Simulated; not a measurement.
# Ag2Al2Eu, a composed functional: a self-consistent calculation at fixed positions

Program: an electronic-structure code (development build), plane waves with its own PAW datasets. The cell is a known structure type with other elements put in, at an estimated volume. It was generated, and needn't be a real material.

## Input

Lengths are in Å, energies in eV and positions fractional. Keys for the starting density, mixing and convergence are left out.

```yaml
crystal:
  lattice:
    - [0.0, 4.31436915, 0.0]
    - [4.31436915, 0.0, 0.0]
    - [2.15718458, 2.15718458, -5.25153499]
  atoms:
    - { symbol: Ag, position: [0.75, 0.25, 0.5] }
    - { symbol: Ag, position: [0.25, 0.75, 0.5] }
    - { symbol: Al, position: [0.378, 0.378, 0.244] }
    - { symbol: Al, position: [0.622, 0.622, 0.756] }
    - { symbol: Eu, position: [0.0, 0.0, 0.0] }
kpoints:
  mp_grid: { grid: [5, 5, 4], shift: [0.0, 0.0, 0.5] }
magnetization:
  spin_polarized: false
scf:
  occupations: { method: fermi_dirac, width: 0.0267 }
  lower_state_search: "off"
hamiltonian:
  pseudopotentials: { kind: paw }
  xc: { exchange: { slater: 0.89, rpbe: 0.11 }, correlation: lyp }
basis:
  ecutwfc: 420
```

## Result

- Free energy: -24367.8738 eV per cell, -4873.5748 eV per atom (its zero depends on the PAW datasets)
- Energy extrapolated to zero smearing: -24367.7955 eV per cell
- Valence electrons: 61
- k-points at the start of the run: 30
- Spin: not polarised

Electrons near each atom are the smooth valence density's integral over a sphere (radii in Å: Ag 1.40, Al 1.40, Eu 1.40). The spheres may overlap, only waves up to 11 Å⁻¹ are summed, and the values aren't ionic charges.

| Atom | Electrons |
|---|---|
| Ag 1 | 18.30 |
| Ag 2 | 18.30 |
| Al 3 | 2.32 |
| Al 4 | 2.32 |
| Eu 5 | 14.69 |

Long-wave Fourier components of the smooth valence density, as its integral over the cell times exp(-iG·r), in electrons:

| h k l | d, Å | Re | Im |
|---|---|---|---|
| 0 0 1 | 5.252 | -19.0 | 0.00 |
| 0 1 0 | 3.991 | 10.1 | 0.00 |
| 0 1 1 | 3.991 | 10.1 | 0.00 |
| 1 0 0 | 3.991 | 10.1 | 0.00 |
| 1 0 1 | 3.991 | 10.1 | 0.00 |
| 1 -1 0 | 3.051 | -14.7 | 0.00 |
| 1 1 1 | 3.051 | -14.7 | 0.00 |
| 0 1 2 | 2.719 | 9.09 | 0.00 |
| 0 1 -1 | 2.719 | 9.09 | 0.00 |
| 1 0 2 | 2.719 | 9.09 | 0.00 |
| 1 0 -1 | 2.719 | 9.09 | 0.00 |
| 1 -1 1 | 2.638 | 31.1 | 0.00 |
| 1 -1 -1 | 2.638 | 31.1 | 0.00 |
| 1 1 0 | 2.638 | 31.1 | 0.00 |

This state isn't known to be the ground state.
